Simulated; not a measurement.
# KAsF6Pd6La2, a composed functional: a self-consistent calculation at fixed positions

Program: an electronic-structure code (development build), plane waves with its own PAW datasets. The cell is a stack of two films. It was generated, and needn't be a real material.

## Input

Lengths are in Å, energies in eV and positions fractional. Keys for the starting density, mixing and convergence are left out.

```yaml
crystal:
  lattice:
    - [4.79025, 0.00052, 0.016123]
    - [-0.335854, -4.668161, -0.035612]
    - [0.047265, 0.101555, 13.012321]
  atoms:
    - { symbol: K, position: [0.86692, 0.722661, 0.185899] }
    - { symbol: As, position: [0.290208, 0.150074, 0.394486] }
    - { symbol: F, position: [0.331718, 0.487969, 0.096999] }
    - { symbol: F, position: [0.540617, 0.426422, 0.365025] }
    - { symbol: F, position: [0.670297, 0.175751, 0.07366] }
    - { symbol: F, position: [0.412676, 0.95806, 0.2783] }
    - { symbol: F, position: [0.213392, 0.017979, 0.019487] }
    - { symbol: F, position: [0.072221, 0.246866, 0.307439] }
    - { symbol: Pd, position: [0.128857, 0.729096, 0.514257] }
    - { symbol: Pd, position: [0.122707, 0.719246, 0.789978] }
    - { symbol: Pd, position: [0.622456, 0.217189, 0.513461] }
    - { symbol: Pd, position: [0.611097, 0.237713, 0.791118] }
    - { symbol: Pd, position: [0.123116, 0.238737, 0.643863] }
    - { symbol: Pd, position: [0.125661, 0.242781, 0.928036] }
    - { symbol: La, position: [0.617066, 0.746003, 0.65283] }
    - { symbol: La, position: [0.626332, 0.724741, 0.927771] }
kpoints:
  mp_grid: { grid: [4, 4, 2], shift: [0.0, 0.5, 0.0] }
magnetization:
  spin_polarized: false
scf:
  occupations: { method: fermi_dirac }
  lower_state_search: "off"
hamiltonian:
  pseudopotentials: { kind: paw }
  xc:
    exchange: { pbe: { weight: 1.0, kappa: 0.724, mu: 0.1182 } }
    correlation: pbe
basis:
  ecutwfc: 420
```

## Result

- Free energy: -64751.8106 eV per cell, -4046.9882 eV per atom (its zero depends on the PAW datasets)
- Energy extrapolated to zero smearing: -64751.7277 eV per cell
- Valence electrons: 196
- k-points at the start of the run: 16
- Spin: not polarised

Electrons near each atom are the smooth valence density's integral over a sphere (radii in Å: K 1.40, As 1.40, F 0.96, Pd 1.40, La 1.40). The spheres may overlap, only waves up to 11 Å⁻¹ are summed, and the values aren't ionic charges.

| Atom | Electrons |
|---|---|
| K 1 | 7.80 |
| As 2 | 15.95 |
| F 3 | 6.58 |
| F 4 | 6.75 |
| F 5 | 6.58 |
| F 6 | 6.68 |
| F 7 | 6.85 |
| F 8 | 6.82 |
| Pd 9 | 17.15 |
| Pd 10 | 17.20 |
| Pd 11 | 17.38 |
| Pd 12 | 17.21 |
| Pd 13 | 17.09 |
| Pd 14 | 17.85 |
| La 15 | 8.30 |
| La 16 | 8.14 |

Long-wave Fourier components of the smooth valence density, as its integral over the cell times exp(-iG·r), in electrons:

| h k l | d, Å | Re | Im |
|---|---|---|---|
| 0 0 1 | 13.011 | -15.4 | 28.1 |
| 0 0 2 | 6.505 | 10.7 | 13.0 |
| 1 0 0 | 4.778 | 0.71 | -30.3 |
| 0 1 0 | 4.668 | 9.27 | -33.7 |
| 1 0 1 | 4.494 | 3.83 | 16.4 |
| 1 0 -1 | 4.476 | 5.69 | -6.51 |
| 0 1 -1 | 4.415 | -2.85 | 9.91 |
| 0 1 1 | 4.372 | -1.72 | 0.64 |
| 0 0 3 | 4.337 | -6.78 | -3.67 |
| 1 0 2 | 3.862 | 11.0 | -14.1 |
| 1 0 -2 | 3.840 | -12.5 | -1.19 |
| 0 1 -2 | 3.820 | -8.02 | -14.6 |
| 0 1 2 | 3.765 | 17.7 | -6.43 |
| 1 -1 0 | 3.466 | -3.22 | -21.4 |

This state isn't known to be the ground state.
